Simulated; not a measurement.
# Br8Pa2, a composed functional: a self-consistent calculation at fixed positions

Program: an electronic-structure code (development build), plane waves with its own PAW datasets. The cell is disordered. It was generated, and needn't be a real material.

## Input

Lengths are in Å, energies in eV and positions fractional. Keys for the starting density, mixing and convergence are left out.

```yaml
crystal:
  lattice:
    - [6.792971, 0.061213, 0.686332]
    - [-0.876478, 7.467983, 0.173605]
    - [0.007284, 0.530539, 6.447819]
  atoms:
    - { symbol: Br, position: [0.884313, 0.190358, 0.903287] }
    - { symbol: Br, position: [0.200256, 0.6929, 0.267341] }
    - { symbol: Br, position: [0.184553, 0.161379, 0.190566] }
    - { symbol: Br, position: [0.525587, 0.968816, 0.091069] }
    - { symbol: Br, position: [0.680868, 0.777462, 0.745675] }
    - { symbol: Br, position: [0.775283, 0.735395, 0.304511] }
    - { symbol: Br, position: [0.470201, 0.479973, 0.042395] }
    - { symbol: Br, position: [0.955711, 0.567087, 0.954444] }
    - { symbol: Pa, position: [0.729221, 0.266906, 0.414308] }
    - { symbol: Pa, position: [0.234643, 0.948315, 0.681653] }
kpoints:
  mp_grid: { grid: [3, 3, 3], shift: [0.0, 0.5, 0.0] }
magnetization:
  spin_polarized: false
scf:
  occupations: { method: fermi_dirac }
  lower_state_search: "off"
hamiltonian:
  pseudopotentials: { kind: paw }
  xc:
    exchange: { pbe: { weight: 1.0, kappa: 0.997, mu: 0.2494 } }
    correlation: pbesol
basis:
  ecutwfc: 420
```

## Result

- Free energy: -49934.9856 eV per cell, -4993.4986 eV per atom (its zero depends on the PAW datasets)
- Energy extrapolated to zero smearing: -49934.5190 eV per cell
- Valence electrons: 82
- k-points at the start of the run: 14
- Spin: not polarised

Electrons near each atom are the smooth valence density's integral over a sphere (radii in Å: Br 1.40, Pa 1.40). The spheres may overlap, only waves up to 11 Å⁻¹ are summed, and the values aren't ionic charges.

| Atom | Electrons |
|---|---|
| Br 1 | 6.05 |
| Br 2 | 6.00 |
| Br 3 | 6.02 |
| Br 4 | 6.05 |
| Br 5 | 5.99 |
| Br 6 | 5.99 |
| Br 7 | 6.01 |
| Br 8 | 6.05 |
| Pa 9 | 9.49 |
| Pa 10 | 9.49 |

Long-wave Fourier components of the smooth valence density, as its integral over the cell times exp(-iG·r), in electrons:

| h k l | d, Å | Re | Im |
|---|---|---|---|
| 0 1 0 | 7.429 | 6.94 | 2.80 |
| 1 0 0 | 6.746 | 0.66 | 5.45 |
| 0 0 1 | 6.392 | 7.64 | -6.71 |
| 1 -1 0 | 5.312 | -6.65 | -5.70 |
| 0 1 1 | 5.151 | -8.91 | 7.21 |
| 1 0 1 | 4.930 | 0.28 | -0.15 |
| 1 1 0 | 4.727 | 1.89 | -9.07 |
| 0 1 -1 | 4.589 | -1.32 | -5.97 |
| 1 0 -1 | 4.396 | -0.54 | -4.64 |
| 1 1 1 | 4.116 | 0.40 | 0.98 |
| 1 -1 1 | 4.099 | 4.32 | 7.65 |
| 1 -1 -1 | 4.072 | 2.77 | 5.41 |
| 0 2 0 | 3.715 | -6.06 | -3.64 |
| 1 1 -1 | 3.549 | -12.9 | 1.02 |

This state isn't known to be the ground state.
